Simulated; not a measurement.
# O4Cl2Cd2Tl2, r2SCAN: a self-consistent calculation at fixed positions

Program: an electronic-structure code (development build), plane waves with its own PAW datasets. The cell is a known structure type with other elements put in, at an estimated volume. It was generated, and needn't be a real material.

## Input

Lengths are in Å, energies in eV and positions fractional. Keys for the starting density, mixing and convergence are left out.

```yaml
crystal:
  lattice:
    - [7.468637, 0.0, 0.0]
    - [0.0, 4.074688, 0.0]
    - [-1.192041, 0.0, 5.8439]
  atoms:
    - { symbol: O, position: [0.864, 0.25, 0.513] }
    - { symbol: O, position: [0.136, 0.75, 0.487] }
    - { symbol: O, position: [0.4, 0.25, 0.555] }
    - { symbol: O, position: [0.6, 0.75, 0.445] }
    - { symbol: Cl, position: [0.8182, 0.75, 0.036] }
    - { symbol: Cl, position: [0.1818, 0.25, 0.964] }
    - { symbol: Cd, position: [0.9092, 0.75, 0.6637] }
    - { symbol: Cd, position: [0.0908, 0.25, 0.3363] }
    - { symbol: Tl, position: [0.5954, 0.25, 0.3101] }
    - { symbol: Tl, position: [0.4046, 0.75, 0.6899] }
kpoints:
  mp_grid: { grid: [3, 5, 3], shift: [0.5, 0.5, 0.5] }
magnetization:
  spin_polarized: false
scf:
  occupations: { method: cold, width: 0.0146 }
  lower_state_search: "off"
hamiltonian:
  pseudopotentials: { kind: paw }
  xc: r2scan
basis:
  ecutwfc: 500
```

## Result

- Free energy: -43892.4587 eV per cell, -4389.2459 eV per atom (its zero depends on the PAW datasets)
- Energy extrapolated to zero smearing: -43892.4587 eV per cell
- Valence electrons: 104
- k-points at the start of the run: 15
- Spin: not polarised

Electrons near each atom are the smooth valence density's integral over a sphere (radii in Å: O 0.95, Cl 1.28, Cd 1.40, Tl 1.40). The spheres may overlap, only waves up to 11 Å⁻¹ are summed, and the values aren't ionic charges.

| Atom | Electrons |
|---|---|
| O 1 | 5.68 |
| O 2 | 5.68 |
| O 3 | 5.62 |
| O 4 | 5.62 |
| Cl 5 | 6.21 |
| Cl 6 | 6.21 |
| Cd 7 | 18.78 |
| Cd 8 | 18.78 |
| Tl 9 | 11.27 |
| Tl 10 | 11.27 |

Long-wave Fourier components of the smooth valence density, as its integral over the cell times exp(-iG·r), in electrons:

| h k l | d, Å | Re | Im |
|---|---|---|---|
| 1 0 0 | 7.318 | 15.8 | 0.00 |
| 0 0 1 | 5.844 | -36.6 | 0.00 |
| 1 0 -1 | 5.089 | -1.52 | 0.00 |
| 1 0 1 | 4.178 | -5.17 | 0.00 |
| 2 0 0 | 3.659 | 14.3 | 0.00 |
| 1 1 0 | 3.560 | -13.1 | 0.00 |
| 1 -1 0 | 3.560 | 13.1 | 0.00 |
| 2 0 -1 | 3.424 | 23.5 | 0.00 |
| 0 1 1 | 3.342 | -32.9 | 0.00 |
| 0 1 -1 | 3.342 | 32.9 | 0.00 |
| 1 1 -1 | 3.181 | 6.44 | 0.00 |
| 1 -1 -1 | 3.181 | -6.44 | 0.00 |
| 1 0 -2 | 2.922 | -7.35 | 0.00 |
| 0 0 2 | 2.922 | -0.60 | 0.00 |

This state isn't known to be the ground state.
